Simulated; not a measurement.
# Hf8O16, PBE +U: a self-consistent calculation at fixed positions

Program: an electronic-structure code (development build), plane waves with its own PAW datasets. The cell is a crystal's, with a point defect. It was generated, and needn't be a real material.

## Input

Lengths are in Å, energies in eV and positions fractional. Keys for the starting density, mixing and convergence are left out.

```yaml
crystal:
  lattice:
    - [0.0, 5.11170613, 5.11170613]
    - [5.11170613, 0.0, 5.11170613]
    - [5.11170613, 5.11170613, 0.0]
  atoms:
    - { symbol: Hf, position: [0.007674188, 0.007674188, 0.007674188] }
    - { symbol: Hf, position: [0.007674188, 0.007674188, 0.476977435] }
    - { symbol: Hf, position: [0.007674188, 0.476977435, 0.007674188] }
    - { symbol: Hf, position: [0.0, 0.5, 0.5] }
    - { symbol: Hf, position: [0.476977435, 0.007674188, 0.007674188] }
    - { symbol: Hf, position: [0.5, 0.0, 0.5] }
    - { symbol: Hf, position: [0.5, 0.5, 0.0] }
    - { symbol: Hf, position: [0.5, 0.5, 0.5] }
    - { symbol: O, position: [0.125, 0.125, 0.125] }
    - { symbol: O, position: [0.125, 0.125, 0.625] }
    - { symbol: O, position: [0.125, 0.625, 0.125] }
    - { symbol: O, position: [0.125, 0.625, 0.625] }
    - { symbol: O, position: [0.625, 0.125, 0.125] }
    - { symbol: O, position: [0.625, 0.125, 0.625] }
    - { symbol: O, position: [0.625, 0.625, 0.125] }
    - { symbol: O, position: [0.625, 0.625, 0.625] }
    - { symbol: O, position: [0.375, 0.375, 0.375] }
    - { symbol: O, position: [0.375, 0.375, 0.875] }
    - { symbol: O, position: [0.375, 0.875, 0.375] }
    - { symbol: O, position: [0.375, 0.875, 0.875] }
    - { symbol: O, position: [0.875, 0.375, 0.375] }
    - { symbol: O, position: [0.875, 0.375, 0.875] }
    - { symbol: O, position: [0.875, 0.875, 0.375] }
    - { symbol: O, position: [0.875, 0.875, 0.875], spin: 1.0 }
kpoints:
  mp_grid: { grid: [3, 3, 3], shift: [0.0, 0.0, 0.0] }
magnetization:
  spin_polarized: true
scf:
  occupations: { method: fermi_dirac }
hamiltonian:
  pseudopotentials: { kind: paw }
  xc: pbe
  hubbard:
    projectors: all-electron-ortho-atomic
    sites: [{ species: O, l: p, u_eff: 7.87 }]
basis:
  ecutwfc: 420
total_charge: 1
```

## Result

- Free energy: -134855.7703 eV per cell, -5618.9904 eV per atom (its zero depends on the PAW datasets)
- Energy extrapolated to zero smearing: -134855.7703 eV per cell
- Valence electrons: 303
- k-points at the start of the run: 14 (the crystal's symmetry wasn't imposed)
- Spin: collinear

Electrons near each atom are the smooth valence density's integral over a sphere (radii in Å: Hf 1.40, O 0.95). The spheres may overlap, only waves up to 11 Å⁻¹ are summed, and the values aren't ionic charges. The spin moments are the program's own, from other spheres that don't overlap.

| Atom | Electrons | Spin moment, μB |
|---|---|---|
| Hf 1 | 23.89 | 0.00 |
| Hf 2 | 23.89 | 0.00 |
| Hf 3 | 23.89 | 0.00 |
| Hf 4 | 23.83 | 0.00 |
| Hf 5 | 23.89 | 0.00 |
| Hf 6 | 23.83 | 0.00 |
| Hf 7 | 23.83 | 0.00 |
| Hf 8 | 23.83 | 0.00 |
| O 9 | 6.03 | 0.01 |
| O 10 | 5.87 | 0.06 |
| O 11 | 5.88 | 0.00 |
| O 12 | 5.88 | 0.00 |
| O 13 | 5.88 | 0.00 |
| O 14 | 5.88 | 0.00 |
| O 15 | 5.87 | 0.06 |
| O 16 | 5.90 | 0.00 |
| O 17 | 5.90 | 0.01 |
| O 18 | 5.91 | 0.00 |
| O 19 | 5.92 | 0.00 |
| O 20 | 5.92 | 0.00 |
| O 21 | 5.92 | 0.00 |
| O 22 | 5.92 | 0.00 |
| O 23 | 5.91 | 0.00 |
| O 24 | 5.57 | 0.82 |

Long-wave Fourier components of the smooth valence density, as its integral over the cell times exp(-iG·r), in electrons:

| h k l | d, Å | Re | Im |
|---|---|---|---|
| 0 0 1 | 5.902 | -0.05 | -6.60 |
| 0 1 0 | 5.902 | -0.05 | -6.60 |
| 1 0 0 | 5.902 | -0.05 | -6.60 |
| 1 1 1 | 5.902 | 0.05 | -6.60 |
| 0 1 1 | 5.112 | 0.00 | -8.53 |
| 1 0 1 | 5.112 | 0.00 | -8.53 |
| 1 1 0 | 5.112 | 0.00 | -8.39 |
| 0 1 -1 | 3.615 | 0.46 | 0.00 |
| 1 0 -1 | 3.615 | 0.46 | 0.00 |
| 1 1 2 | 3.615 | -0.31 | 0.00 |
| 1 2 1 | 3.615 | -0.46 | 0.00 |
| 1 -1 0 | 3.615 | 0.31 | 0.00 |
| 2 1 1 | 3.615 | -0.46 | 0.00 |
| 0 1 2 | 3.083 | -0.62 | -1.91 |

This state isn't known to be the ground state.
